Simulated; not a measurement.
# Ba2BiSbH6, a composed functional: a self-consistent calculation at fixed positions

Program: an electronic-structure code (development build), plane waves with its own PAW datasets. The cell is a known structure type with other elements put in, at an estimated volume. It was generated, and needn't be a real material.

## Input

Lengths are in Å, energies in eV and positions fractional. Keys for the starting density, mixing and convergence are left out.

```yaml
crystal:
  lattice:
    - [0.0, 5.907606, 0.0]
    - [2.962176, -2.953803, 4.175593]
    - [2.993674, 2.953803, -4.175593]
  atoms:
    - { symbol: Ba, position: [0.2484, 0.7509, 0.2541] }
    - { symbol: Ba, position: [0.7516, 0.2491, 0.7459] }
    - { symbol: Bi, position: [0.0, 0.0, 0.0] }
    - { symbol: Sb, position: [0.5, 0.5, 0.5] }
    - { symbol: H, position: [0.2685, 0.3197, 0.7827] }
    - { symbol: H, position: [0.7315, 0.6803, 0.2173] }
    - { symbol: H, position: [0.23882, 0.24252, 0.29688] }
    - { symbol: H, position: [0.29318, 0.75748, 0.70312] }
    - { symbol: H, position: [0.76118, 0.75748, 0.70312] }
    - { symbol: H, position: [0.70682, 0.24252, 0.29688] }
kpoints:
  mp_grid: { grid: [2, 2, 2], shift: [0, 0, 0] }
magnetization:
  spin_polarized: false
scf:
  occupations: { method: methfessel_paxton, width: 0.1643 }
hamiltonian:
  pseudopotentials: { kind: paw }
  xc:
    exchange: pbe
    correlation: pbe
    exx: { coeff: 0.444, omega: 0.292 }
basis:
  ecutwfc: 420
```

## Result

The hybrid ran on the mesh above. Its free energy and density were then corrected to a 4×4×4 mesh, by adding the change that a PBE run showed between the two meshes.

- Free energy: -30905.0964 eV per cell, -3090.5096 eV per atom (its zero depends on the PAW datasets)
- Valence electrons: 56
- k-points at the start of the run: 6
- Spin: not polarised

Electrons near each atom are the smooth valence density's integral over a sphere (radii in Å: Ba 1.40, Bi 1.40, Sb 1.40, H 0.66). The spheres may overlap, only waves up to 11 Å⁻¹ are summed, and the values aren't ionic charges.

| Atom | Electrons |
|---|---|
| Ba 1 | 7.39 |
| Ba 2 | 7.39 |
| Bi 3 | 13.02 |
| Sb 4 | 13.37 |
| H 5 | 0.63 |
| H 6 | 0.63 |
| H 7 | 0.63 |
| H 8 | 0.63 |
| H 9 | 0.63 |
| H 10 | 0.63 |

Long-wave Fourier components of the smooth valence density, as its integral over the cell times exp(-iG·r), in electrons:

| h k l | d, Å | Re | Im |
|---|---|---|---|
| 0 0 1 | 4.858 | -1.37 | 0.00 |
| 0 1 0 | 4.840 | -0.89 | 0.00 |
| 1 -1 1 | 4.823 | -0.81 | 0.00 |
| 1 0 0 | 4.823 | -0.81 | 0.00 |
| 1 0 1 | 4.194 | 12.5 | 0.00 |
| 1 -1 0 | 4.194 | 12.5 | 0.00 |
| 0 1 -1 | 4.176 | 12.3 | 0.00 |
| 0 1 1 | 2.978 | 21.7 | 0.00 |
| 1 -1 2 | 2.963 | 22.0 | 0.00 |
| 1 0 -1 | 2.963 | 22.0 | 0.00 |
| 1 1 0 | 2.955 | 21.9 | 0.00 |
| 1 -2 1 | 2.955 | 21.9 | 0.00 |
| 2 -1 1 | 2.954 | 21.8 | 0.00 |
| 1 0 2 | 2.536 | -0.15 | 0.00 |

This state isn't known to be the ground state.
